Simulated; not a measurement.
# Nd4As4N4, PBE: a self-consistent calculation at fixed positions

Program: an electronic-structure code (development build), plane waves with its own PAW datasets. The cell is a known structure type with other elements put in, at an estimated volume. It was generated, and needn't be a real material.

## Input

Lengths are in Å, energies in eV and positions fractional. Keys for the starting density, mixing and convergence are left out.

```yaml
crystal:
  lattice:
    - [2.102402, 3.641473, 0.0]
    - [-4.204814, 0.0, 0.0]
    - [0.0, 0.0, 15.127618]
  atoms:
    - { symbol: Nd, position: [0.0, 0.0, 0.0] }
    - { symbol: Nd, position: [0.0, 0.0, 0.5] }
    - { symbol: As, position: [0.66667, 0.33334, 0.10958] }
    - { symbol: As, position: [0.33333, 0.66666, 0.60958] }
    - { symbol: As, position: [0.66667, 0.33334, 0.39042] }
    - { symbol: As, position: [0.33333, 0.66666, 0.89042] }
    - { symbol: "N", position: [0.66667, 0.33334, 0.65955] }
    - { symbol: "N", position: [0.33333, 0.66666, 0.15955] }
    - { symbol: "N", position: [0.66667, 0.33334, 0.84045] }
    - { symbol: "N", position: [0.33333, 0.66666, 0.34045] }
    - { symbol: Nd, position: [0.0, 0.0, 0.25] }
    - { symbol: Nd, position: [0.0, 0.0, 0.75] }
kpoints:
  mp_grid: { grid: [5, 5, 2], shift: [0.0, 0.0, 0.0] }
magnetization:
  spin_polarized: false
scf:
  occupations: { method: fermi_dirac, width: 0.0105 }
  lower_state_search: "off"
hamiltonian:
  pseudopotentials: { kind: paw }
  xc: pbe
total_charge: -1
basis:
  ecutwfc: 420
```

## Result

- Free energy: -50264.7974 eV per cell, -4188.7331 eV per atom (its zero depends on the PAW datasets)
- Energy extrapolated to zero smearing: -50264.7819 eV per cell
- Valence electrons: 137
- k-points at the start of the run: 10
- Spin: not polarised

Electrons near each atom are the smooth valence density's integral over a sphere (radii in Å: Nd 1.40, As 1.40, N 1.02). The spheres may overlap, only waves up to 11 Å⁻¹ are summed, and the values aren't ionic charges.

| Atom | Electrons |
|---|---|
| Nd 1 | 11.65 |
| Nd 2 | 11.65 |
| As 3 | 14.05 |
| As 4 | 14.05 |
| As 5 | 14.05 |
| As 6 | 14.05 |
| N 7 | 4.44 |
| N 8 | 4.44 |
| N 9 | 4.44 |
| N 10 | 4.44 |
| Nd 11 | 11.50 |
| Nd 12 | 11.50 |

Long-wave Fourier components of the smooth valence density, as its integral over the cell times exp(-iG·r), in electrons:

| h k l | d, Å | Re | Im |
|---|---|---|---|
| 0 0 2 | 7.564 | 2.78 | 0.00 |
| 0 0 4 | 3.782 | -19.1 | 0.00 |
| 1 0 0 | 3.642 | 2.06 | 0.00 |
| 0 1 0 | 3.642 | 2.06 | 0.00 |
| 1 -1 0 | 3.642 | 2.06 | 0.00 |
| 0 1 1 | 3.540 | -13.3 | 0.00 |
| 0 1 -1 | 3.540 | 13.3 | 0.00 |
| 1 0 1 | 3.540 | 13.3 | 0.00 |
| 1 0 -1 | 3.540 | -13.3 | 0.00 |
| 1 -1 1 | 3.540 | -13.3 | 0.00 |
| 1 -1 -1 | 3.540 | 13.3 | 0.00 |
| 0 1 2 | 3.281 | -1.04 | 0.00 |
| 0 1 -2 | 3.281 | -1.04 | 0.00 |
| 1 0 2 | 3.281 | -1.04 | 0.00 |

This state isn't known to be the ground state.
